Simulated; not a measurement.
# Dy4Se8Rb2Cu2, PBE: a self-consistent calculation at fixed positions

Program: an electronic-structure code (development build), plane waves with its own PAW datasets. The cell is a slab in vacuum. It was generated, and needn't be a real material.

## Input

Lengths are in Å, energies in eV and positions fractional. Keys for the starting density, mixing and convergence are left out.

```yaml
crystal:
  lattice:
    - [7.388684, 0.0, 0.0]
    - [1.17456, -3.977077, 0.0]
    - [0.0, 0.0, 22.815886]
  atoms:
    - { symbol: Dy, position: [0.238197, 0.381899, 0.166231] }
    - { symbol: Dy, position: [0.700478, 0.645359, 0.477994] }
    - { symbol: Dy, position: [0.720555, 0.618285, 0.241272] }
    - { symbol: Dy, position: [0.27738, 0.395647, 0.564373] }
    - { symbol: Se, position: [0.994913, 0.005975, 0.200743] }
    - { symbol: Se, position: [0.999547, 0.053637, 0.508496] }
    - { symbol: Rb, position: [0.777112, 0.170316, 0.047956] }
    - { symbol: Rb, position: [0.217482, 0.931556, 0.372195] }
    - { symbol: Se, position: [0.115863, 0.493633, 0.047251] }
    - { symbol: Se, position: [0.865348, 0.642851, 0.353607] }
    - { symbol: Se, position: [0.483186, 0.305693, 0.447611] }
    - { symbol: Se, position: [0.533565, 0.748978, 0.114526] }
    - { symbol: Se, position: [0.529738, 0.736866, 0.595121] }
    - { symbol: Se, position: [0.411043, 0.296747, 0.264669] }
    - { symbol: Cu, position: [0.301932, 0.85218, 0.04569] }
    - { symbol: Cu, position: [0.623805, 0.282741, 0.364481] }
kpoints:
  mp_grid: { grid: [3, 5, 1], shift: [0.0, 0.5, 0.0] }
magnetization:
  spin_polarized: false
scf:
  occupations: { method: fermi_dirac }
  lower_state_search: "off"
hamiltonian:
  pseudopotentials: { kind: paw }
  xc: pbe
basis:
  ecutwfc: 420
```

## Result

- Free energy: -105963.6122 eV per cell, -6622.7258 eV per atom (its zero depends on the PAW datasets)
- Energy extrapolated to zero smearing: -105962.0142 eV per cell
- Valence electrons: 264
- k-points at the start of the run: 8
- Spin: not polarised

Electrons near each atom are the smooth valence density's integral over a sphere (radii in Å: Dy 1.40, Se 1.40, Rb 1.40, Cu 1.40). The spheres may overlap, only waves up to 11 Å⁻¹ are summed, and the values aren't ionic charges.

| Atom | Electrons |
|---|---|
| Dy 1 | 17.91 |
| Dy 2 | 17.91 |
| Dy 3 | 17.78 |
| Dy 4 | 17.78 |
| Se 5 | 15.09 |
| Se 6 | 14.98 |
| Rb 7 | 7.52 |
| Rb 8 | 7.49 |
| Se 9 | 15.08 |
| Se 10 | 15.02 |
| Se 11 | 15.41 |
| Se 12 | 15.10 |
| Se 13 | 15.01 |
| Se 14 | 15.09 |
| Cu 15 | 18.53 |
| Cu 16 | 18.56 |

Long-wave Fourier components of the smooth valence density, as its integral over the cell times exp(-iG·r), in electrons:

| h k l | d, Å | Re | Im |
|---|---|---|---|
| 0 0 1 | 22.816 | -42.0 | -114 |
| 0 0 2 | 11.408 | 39.2 | -37.4 |
| 0 0 3 | 7.605 | -19.6 | -9.37 |
| 1 0 0 | 7.086 | -32.1 | -7.00 |
| 1 0 1 | 6.767 | 33.7 | -29.4 |
| 1 0 -1 | 6.767 | 11.0 | -40.6 |
| 1 0 2 | 6.019 | -51.8 | -16.4 |
| 1 0 -2 | 6.019 | 43.7 | -18.4 |
| 0 0 4 | 5.704 | 11.9 | -32.2 |
| 1 0 3 | 5.184 | -5.23 | 7.77 |
| 1 0 -3 | 5.184 | -10.9 | 2.35 |
| 0 0 5 | 4.563 | 19.9 | -14.4 |
| 1 0 4 | 4.443 | 1.40 | 10.4 |
| 1 0 -4 | 4.443 | 44.4 | -3.67 |

This state isn't known to be the ground state.
